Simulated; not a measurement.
# LaSi2Co2, PBE with spin-orbit coupling: a self-consistent calculation at fixed positions

Program: an electronic-structure code (development build), plane waves with its own PAW datasets. The cell is a known structure type with other elements put in, then strained and with its atoms displaced. It was generated, and needn't be a real material.

## Input

Lengths are in Å, energies in eV and positions fractional. Keys for the starting density, mixing and convergence are left out.

```yaml
crystal:
  lattice:
    - [-0.039631, 4.205797, -0.008416]
    - [4.098426, -0.039631, -0.004952]
    - [2.035209, 2.092961, -4.792271]
  atoms:
    - { symbol: La, position: [0.036464, 0.055055, 0.957777] }
    - { symbol: Si, position: [0.391576, 0.348048, 0.219003] }
    - { symbol: Si, position: [0.619582, 0.59105, 0.792223] }
    - { symbol: Co, position: [0.73575, 0.215841, 0.493067] }
    - { symbol: Co, position: [0.255156, 0.718327, 0.514508] }
kpoints:
  mp_grid: { grid: [5, 5, 4], shift: [0.0, 0.5, 0.5] }
magnetization:
  noncollinear: true
  spin_orbit: true
scf:
  occupations: { method: cold, width: 0.025 }
hamiltonian:
  pseudopotentials: { kind: paw_fr }
  xc: pbe
basis:
  ecutwfc: 420
```

## Result

- Free energy: -17781.3971 eV per cell, -3556.2794 eV per atom (its zero depends on the PAW datasets)
- Energy extrapolated to zero smearing: -17781.3970 eV per cell
- Valence electrons: 53
- k-points at the start of the run: 50
- Spin: spinor wavefunctions, with every site's spin moment under 0.01 μB

Electrons near each atom are the smooth valence density's integral over a sphere (radii in Å: La 1.40, Si 1.40, Co 1.39). The spheres may overlap, only waves up to 11 Å⁻¹ are summed, and the values aren't ionic charges.

| Atom | Electrons |
|---|---|
| La 1 | 8.36 |
| Si 2 | 3.83 |
| Si 3 | 3.88 |
| Co 4 | 16.66 |
| Co 5 | 16.69 |

Long-wave Fourier components of the smooth valence density, as its integral over the cell times exp(-iG·r), in electrons:

| h k l | d, Å | Re | Im |
|---|---|---|---|
| 0 0 1 | 4.785 | -21.8 | 2.57 |
| 1 0 1 | 3.856 | 6.32 | 0.44 |
| 1 0 0 | 3.844 | 1.04 | -1.26 |
| 0 1 1 | 3.771 | 0.50 | -1.34 |
| 0 1 0 | 3.764 | 2.90 | -2.38 |
| 1 -1 0 | 2.963 | -18.7 | 4.41 |
| 1 1 1 | 2.907 | -18.5 | -6.09 |
| 1 0 2 | 2.547 | -1.34 | 0.89 |
| 1 0 -1 | 2.537 | 2.83 | -1.36 |
| 1 -1 1 | 2.521 | 25.0 | -3.57 |
| 0 1 2 | 2.520 | 6.28 | 1.06 |
| 1 -1 -1 | 2.518 | 25.6 | -3.97 |
| 0 1 -1 | 2.514 | 4.09 | -1.18 |
| 1 1 2 | 2.490 | 24.8 | 4.06 |

A later search on this cell and these settings reached a state 1.1 meV per atom lower, so the state above isn't the ground state.
